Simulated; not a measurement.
# Ti4Se4, PBE: a self-consistent calculation at fixed positions

Program: an electronic-structure code (development build), plane waves with its own PAW datasets. The cell is a known structure type with other elements put in, at an estimated volume. It was generated, and needn't be a real material.

## Input

Lengths are in Å, energies in eV and positions fractional. Keys for the starting density, mixing and convergence are left out.

```yaml
crystal:
  lattice:
    - [3.465819, 0.0, 0.0]
    - [-3.465818, 6.002982, 0.0]
    - [0.0, 0.0, 6.784666]
  atoms:
    - { symbol: Ti, position: [0.3333, 0.33335, 0.25], spin: 1, spin_axis: [-0.08936, -0.19033, 0.97764] }
    - { symbol: Ti, position: [0.3333, 0.83335, 0.25], spin: 1, spin_axis: [-0.54072, 0.77706, -0.32219] }
    - { symbol: Ti, position: [0.6666, 0.16665, 0.75], spin: 1, spin_axis: [0.3525, -0.93533, 0.02996] }
    - { symbol: Ti, position: [0.6666, 0.66665, 0.75], spin: 1, spin_axis: [-0.58385, 0.04417, 0.81066] }
    - { symbol: Se, position: [0.0, 0.0, 0.0] }
    - { symbol: Se, position: [0.0, 0.5, 0.0] }
    - { symbol: Se, position: [0.0, 0.0, 0.5] }
    - { symbol: Se, position: [0.0, 0.5, 0.5] }
kpoints:
  mp_grid: { grid: [6, 3, 3], shift: [0.0, 0.0, 0.0] }
magnetization:
  noncollinear: true
  spin_orbit: false
scf:
  occupations: { method: methfessel_paxton, width: 0.1756 }
hamiltonian:
  pseudopotentials: { kind: paw }
  xc: pbe
basis:
  ecutwfc: 420
```

## Result

- Free energy: -31881.9108 eV per cell, -3985.2388 eV per atom (its zero depends on the PAW datasets)
- Energy extrapolated to zero smearing: -31881.9073 eV per cell
- Valence electrons: 112
- k-points at the start of the run: 36
- Spin: spinor wavefunctions, with every site's spin moment under 0.01 μB

Electrons near each atom are the smooth valence density's integral over a sphere (radii in Å: Ti 1.40, Se 1.40). The spheres may overlap, only waves up to 11 Å⁻¹ are summed, and the values aren't ionic charges.

| Atom | Electrons |
|---|---|
| Ti 1 | 10.99 |
| Ti 2 | 10.99 |
| Ti 3 | 10.99 |
| Ti 4 | 10.99 |
| Se 5 | 15.27 |
| Se 6 | 15.27 |
| Se 7 | 15.27 |
| Se 8 | 15.27 |

Long-wave Fourier components of the smooth valence density, as its integral over the cell times exp(-iG·r), in electrons:

| h k l | d, Å | Re | Im |
|---|---|---|---|
| 0 0 2 | 3.392 | 14.7 | 0.00 |
| 0 2 0 | 3.002 | 29.0 | 0.00 |
| 1 0 0 | 3.002 | 29.0 | 0.00 |
| 1 -2 0 | 3.002 | 29.0 | 0.00 |
| 0 2 1 | 2.745 | 23.2 | 0.00 |
| 0 2 -1 | 2.745 | -23.2 | 0.00 |
| 1 0 1 | 2.745 | -23.2 | -0.01 |
| 1 0 -1 | 2.745 | 23.2 | 0.01 |
| 1 -2 1 | 2.745 | 23.2 | 0.01 |
| 1 -2 -1 | 2.745 | -23.2 | -0.01 |
| 0 2 2 | 2.248 | 46.0 | 0.00 |
| 0 2 -2 | 2.248 | 46.0 | 0.00 |
| 1 0 2 | 2.248 | 46.0 | 0.00 |
| 1 0 -2 | 2.248 | 46.0 | 0.00 |

This state isn't known to be the ground state.
